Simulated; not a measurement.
# LiAg2In, r2SCAN: a self-consistent calculation at fixed positions

Program: an electronic-structure code (development build), plane waves with its own PAW datasets. The cell is a known structure type with other elements put in, at an estimated volume, with no exact symmetry. It was generated, and needn't be a real material.

## Input

Lengths are in Å, energies in eV and positions fractional. Keys for the starting density, mixing and convergence are left out.

```yaml
crystal:
  lattice:
    - [-0.02676809, 3.35590408, 3.39469638]
    - [3.21123245, 0.098425, 3.26950329]
    - [3.24464504, 3.26412359, 0.0650124]
  atoms:
    - { symbol: Li, position: [0.066866, 0.992493, 0.990422] }
    - { symbol: Ag, position: [0.339906, 0.186358, 0.24823] }
    - { symbol: Ag, position: [0.790772, 0.798707, 0.658273] }
    - { symbol: In, position: [0.467006, 0.573954, 0.542457] }
kpoints:
  mp_grid: { grid: [5, 5, 5], shift: [0.5, 0.5, 0.5] }
magnetization:
  spin_polarized: false
scf:
  occupations: { method: fermi_dirac, width: 0.0444 }
  lower_state_search: "off"
hamiltonian:
  pseudopotentials: { kind: paw }
  xc: r2scan
basis:
  ecutwfc: 500
```

## Result

- Free energy: -21024.2469 eV per cell, -5256.0617 eV per atom (its zero depends on the PAW datasets)
- Energy extrapolated to zero smearing: -21024.2415 eV per cell
- Valence electrons: 54
- k-points at the start of the run: 63
- Spin: not polarised

Electrons near each atom are the smooth valence density's integral over a sphere (radii in Å: Li 1.40, Ag 1.40, In 1.40). The spheres may overlap, only waves up to 11 Å⁻¹ are summed, and the values aren't ionic charges.

| Atom | Electrons |
|---|---|
| Li 1 | 2.82 |
| Ag 2 | 18.33 |
| Ag 3 | 18.19 |
| In 4 | 11.81 |

Long-wave Fourier components of the smooth valence density, as the integral over the cell of the density times exp(-iG·r), in electrons:

| h k l | d, Å | Re | Im |
|---|---|---|---|
| 1 0 0 | 3.864 | -11.1 | -0.93 |
| 1 1 1 | 3.823 | -3.40 | 3.72 |
| 0 0 1 | 3.724 | -14.2 | 0.13 |
| 0 1 0 | 3.674 | 4.11 | 4.53 |
| 1 1 0 | 3.295 | -15.0 | 6.59 |
| 1 0 1 | 3.257 | -14.1 | 1.65 |
| 0 1 1 | 3.241 | -17.1 | -14.1 |
| 2 1 1 | 2.386 | 24.6 | -12.2 |
| 1 0 -1 | 2.332 | 21.7 | -11.0 |
| 1 1 2 | 2.300 | 23.6 | -0.34 |
| 1 -1 0 | 2.294 | 21.3 | -4.83 |
| 1 2 1 | 2.289 | 23.6 | -5.54 |
| 0 1 -1 | 2.252 | 22.1 | -4.90 |
| 2 1 0 | 2.024 | -4.32 | -0.29 |

This state isn't known to be the ground state.
